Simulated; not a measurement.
# CrO4Sb2, r2SCAN: a self-consistent calculation at fixed positions

Program: an electronic-structure code (development build), plane waves with its own PAW datasets. The cell is a known structure type with other elements put in, at an estimated volume. It was generated, and needn't be a real material.

## Input

Lengths are in Å, energies in eV and positions fractional. Keys for the starting density, mixing and convergence are left out.

```yaml
crystal:
  lattice:
    - [0.0, 3.99370671, 0.0]
    - [3.99370671, 0.0, 0.0]
    - [1.99685286, 1.99685286, -6.0960287]
  atoms:
    - { symbol: Cr, position: [0.0, 0.0, 0.0] }
    - { symbol: O, position: [0.5, 0.0, 0.0] }
    - { symbol: O, position: [0.0, 0.5, 0.0] }
    - { symbol: Sb, position: [0.3529, 0.3529, 0.2942] }
    - { symbol: Sb, position: [0.6471, 0.6471, 0.7058] }
    - { symbol: O, position: [0.75, 0.25, 0.5] }
    - { symbol: O, position: [0.25, 0.75, 0.5] }
kpoints:
  mp_grid: { grid: [5, 5, 3], shift: [0.0, 0.0, 0.0] }
magnetization:
  spin_polarized: false
scf:
  occupations: { method: fermi_dirac }
  lower_state_search: "off"
hamiltonian:
  pseudopotentials: { kind: paw }
  xc: r2scan
basis:
  ecutwfc: 500
```

## Result

- Free energy: -18650.7551 eV per cell, -2664.3936 eV per atom (its zero depends on the PAW datasets)
- Energy extrapolated to zero smearing: -18650.6835 eV per cell
- Valence electrons: 68
- k-points at the start of the run: 24
- Spin: not polarised

Electrons near each atom are the smooth valence density's integral over a sphere (radii in Å: Cr 1.40, O 0.95, Sb 1.40). The spheres may overlap, only waves up to 11 Å⁻¹ are summed, and the values aren't ionic charges.

| Atom | Electrons |
|---|---|
| Cr 1 | 13.60 |
| O 2 | 5.65 |
| O 3 | 5.65 |
| Sb 4 | 12.72 |
| Sb 5 | 12.72 |
| O 6 | 5.61 |
| O 7 | 5.61 |

Long-wave Fourier components of the smooth valence density, as its integral over the cell times exp(-iG·r), in electrons:

| h k l | d, Å | Re | Im |
|---|---|---|---|
| 0 0 1 | 6.096 | 5.45 | 0.00 |
| 0 1 1 | 3.795 | -1.84 | 0.00 |
| 1 0 1 | 3.795 | -1.84 | 0.00 |
| 0 1 0 | 3.795 | -1.84 | 0.00 |
| 1 0 0 | 3.795 | -1.84 | 0.00 |
| 0 0 2 | 3.048 | 12.2 | 0.00 |
| 0 1 2 | 2.849 | 24.6 | 0.00 |
| 0 1 -1 | 2.849 | 24.6 | 0.00 |
| 1 0 2 | 2.849 | 24.6 | 0.00 |
| 1 0 -1 | 2.849 | 24.6 | 0.00 |
| 1 1 1 | 2.824 | 8.43 | 0.00 |
| 1 -1 0 | 2.824 | 8.43 | 0.00 |
| 1 1 0 | 2.562 | 4.28 | 0.00 |
| 1 -1 1 | 2.562 | 4.28 | 0.00 |

This state isn't known to be the ground state.
